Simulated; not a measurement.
# Ba3Tl2O6, a composed functional: a self-consistent calculation at fixed positions

Program: an electronic-structure code (development build), plane waves with its own PAW datasets. The cell is a known structure type with other elements put in, then strained and with its atoms displaced. It was generated, and needn't be a real material.

## Input

Lengths are in Å, energies in eV and positions fractional. Keys for the starting density, mixing and convergence are left out.

```yaml
crystal:
  lattice:
    - [-0.027301, 4.209453, 0.056112]
    - [4.205201, -0.027301, 0.015256]
    - [2.049407, 1.945635, -10.716887]
  atoms:
    - { symbol: Ba, position: [0.500635, 0.486877, 0.003307] }
    - { symbol: Ba, position: [0.325996, 0.327315, 0.360857] }
    - { symbol: Ba, position: [0.656786, 0.683745, 0.633314] }
    - { symbol: Tl, position: [0.103273, 0.10048, 0.794599] }
    - { symbol: Tl, position: [0.883436, 0.880203, 0.206147] }
    - { symbol: O, position: [0.566193, 0.092454, 0.838747] }
    - { symbol: O, position: [0.115589, 0.584386, 0.839065] }
    - { symbol: O, position: [0.413939, 0.934452, 0.16866] }
    - { symbol: O, position: [0.886906, 0.405787, 0.177667] }
    - { symbol: O, position: [0.18051, 0.206587, 0.598183] }
    - { symbol: O, position: [0.78403, 0.79496, 0.407142] }
kpoints:
  mp_grid: { grid: [4, 4, 2], shift: [0.5, 0.0, 0.0] }
magnetization:
  spin_polarized: false
scf:
  occupations: { method: methfessel_paxton, width: 0.063 }
  lower_state_search: "off"
hamiltonian:
  pseudopotentials: { kind: paw }
  xc:
    exchange: { pbe: { weight: 1.0, kappa: 1.024, mu: 0.2451 } }
    correlation: { pbe: { weight: 1.0, beta: 0.0786 } }
basis:
  ecutwfc: 420
```

## Result

- Free energy: -44317.0887 eV per cell, -4028.8262 eV per atom (its zero depends on the PAW datasets)
- Energy extrapolated to zero smearing: -44317.0888 eV per cell
- Valence electrons: 92
- k-points at the start of the run: 16
- Spin: not polarised

Electrons near each atom are the smooth valence density's integral over a sphere (radii in Å: Ba 1.40, Tl 1.40, O 0.95). The spheres may overlap, only waves up to 11 Å⁻¹ are summed, and the values aren't ionic charges.

| Atom | Electrons |
|---|---|
| Ba 1 | 7.45 |
| Ba 2 | 7.41 |
| Ba 3 | 7.41 |
| Tl 4 | 11.61 |
| Tl 5 | 11.63 |
| O 6 | 5.66 |
| O 7 | 5.66 |
| O 8 | 5.67 |
| O 9 | 5.69 |
| O 10 | 5.61 |
| O 11 | 5.61 |

Long-wave Fourier components of the smooth valence density, as its integral over the cell times exp(-iG·r), in electrons:

| h k l | d, Å | Re | Im |
|---|---|---|---|
| 0 0 1 | 10.749 | 5.88 | -0.68 |
| 0 0 2 | 5.375 | -19.8 | 0.50 |
| 1 0 0 | 4.151 | 4.68 | 0.03 |
| 0 1 0 | 4.133 | 6.70 | -0.53 |
| 0 1 1 | 4.121 | 8.03 | -0.24 |
| 1 0 1 | 4.109 | 9.52 | -0.21 |
| 1 0 -1 | 3.672 | -12.9 | -1.24 |
| 0 1 -1 | 3.639 | -9.20 | -1.45 |
| 0 1 2 | 3.615 | -9.23 | -0.13 |
| 1 0 2 | 3.587 | -7.28 | 0.01 |
| 0 0 3 | 3.583 | -17.4 | 2.38 |
| 1 0 -2 | 3.049 | -15.0 | 0.43 |
| 0 1 -2 | 3.018 | -13.3 | 0.75 |
| 0 1 3 | 2.995 | -13.8 | -1.22 |

This state isn't known to be the ground state.
